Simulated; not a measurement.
# PdI2Cs2Br4, PBE: a self-consistent calculation at fixed positions

Program: an electronic-structure code (development build), plane waves with its own PAW datasets. The cell is a slab in vacuum. It was generated, and needn't be a real material.

## Input

Lengths are in Å, energies in eV and positions fractional. Keys for the starting density, mixing and convergence are left out.

```yaml
crystal:
  lattice:
    - [7.450494, 0.0, 0.0]
    - [2.542298, 7.164726, 0.0]
    - [0.0, 0.0, 21.92321734]
  atoms:
    - { symbol: Pd, position: [0.013489, 0.051157, 0.38771682] }
    - { symbol: I, position: [0.681261, 0.70442, 0.57124593] }
    - { symbol: I, position: [0.866489, 0.820632, 0.49304064] }
    - { symbol: Cs, position: [0.105838, 0.136834, 0.60312621] }
    - { symbol: Cs, position: [0.413436, 0.400297, 0.45408235] }
    - { symbol: Br, position: [0.333136, 0.948186, 0.44205161] }
    - { symbol: Br, position: [0.601568, 0.230128, 0.61228319] }
    - { symbol: Br, position: [0.235819, 0.628934, 0.60784681] }
    - { symbol: Br, position: [0.902767, 0.350632, 0.46354927] }
kpoints:
  mp_grid: { grid: [3, 3, 1], shift: [0.5, 0.0, 0.0] }
magnetization:
  spin_polarized: false
scf:
  occupations: { method: cold, width: 0.0463 }
  lower_state_search: "off"
hamiltonian:
  pseudopotentials: { kind: paw }
  xc: pbe
efield:
  axis: 3
  dipole_correction: true
  amplitude: -0.133
basis:
  ecutwfc: 420
```

## Result

- Free energy: -44477.3254 eV per cell, -4941.9250 eV per atom (its zero depends on the PAW datasets)
- Energy extrapolated to zero smearing: -44477.3267 eV per cell
- Valence electrons: 98
- k-points at the start of the run: 5
- Spin: not polarised

Electrons near each atom are the smooth valence density's integral over a sphere (radii in Å: Pd 1.40, I 1.40, Cs 1.40, Br 1.40). The spheres may overlap, only waves up to 11 Å⁻¹ are summed, and the values aren't ionic charges.

| Atom | Electrons |
|---|---|
| Pd 1 | 16.95 |
| I 2 | 15.07 |
| I 3 | 15.09 |
| Cs 4 | 6.68 |
| Cs 5 | 6.67 |
| Br 6 | 6.01 |
| Br 7 | 5.94 |
| Br 8 | 5.94 |
| Br 9 | 5.99 |

Long-wave Fourier components of the smooth valence density, as its integral over the cell times exp(-iG·r), in electrons:

| h k l | d, Å | Re | Im |
|---|---|---|---|
| 0 0 1 | 21.923 | -84.7 | 2.70 |
| 0 0 2 | 10.962 | 51.4 | -3.30 |
| 0 0 3 | 7.308 | -13.8 | 1.38 |
| 0 1 0 | 7.165 | 15.5 | 9.07 |
| 1 0 0 | 7.022 | 17.2 | 11.5 |
| 0 1 1 | 6.810 | -18.1 | -21.7 |
| 0 1 -1 | 6.810 | -5.61 | 0.66 |
| 1 0 1 | 6.687 | -18.5 | -23.8 |
| 1 0 -1 | 6.687 | -9.70 | -0.57 |
| 1 1 0 | 6.146 | 6.23 | -4.94 |
| 0 1 2 | 5.997 | 14.4 | 30.7 |
| 0 1 -2 | 5.997 | -8.14 | -3.27 |
| 1 1 1 | 5.918 | -5.37 | -6.70 |
| 1 1 -1 | 5.918 | 0.97 | 12.8 |

This state isn't known to be the ground state.
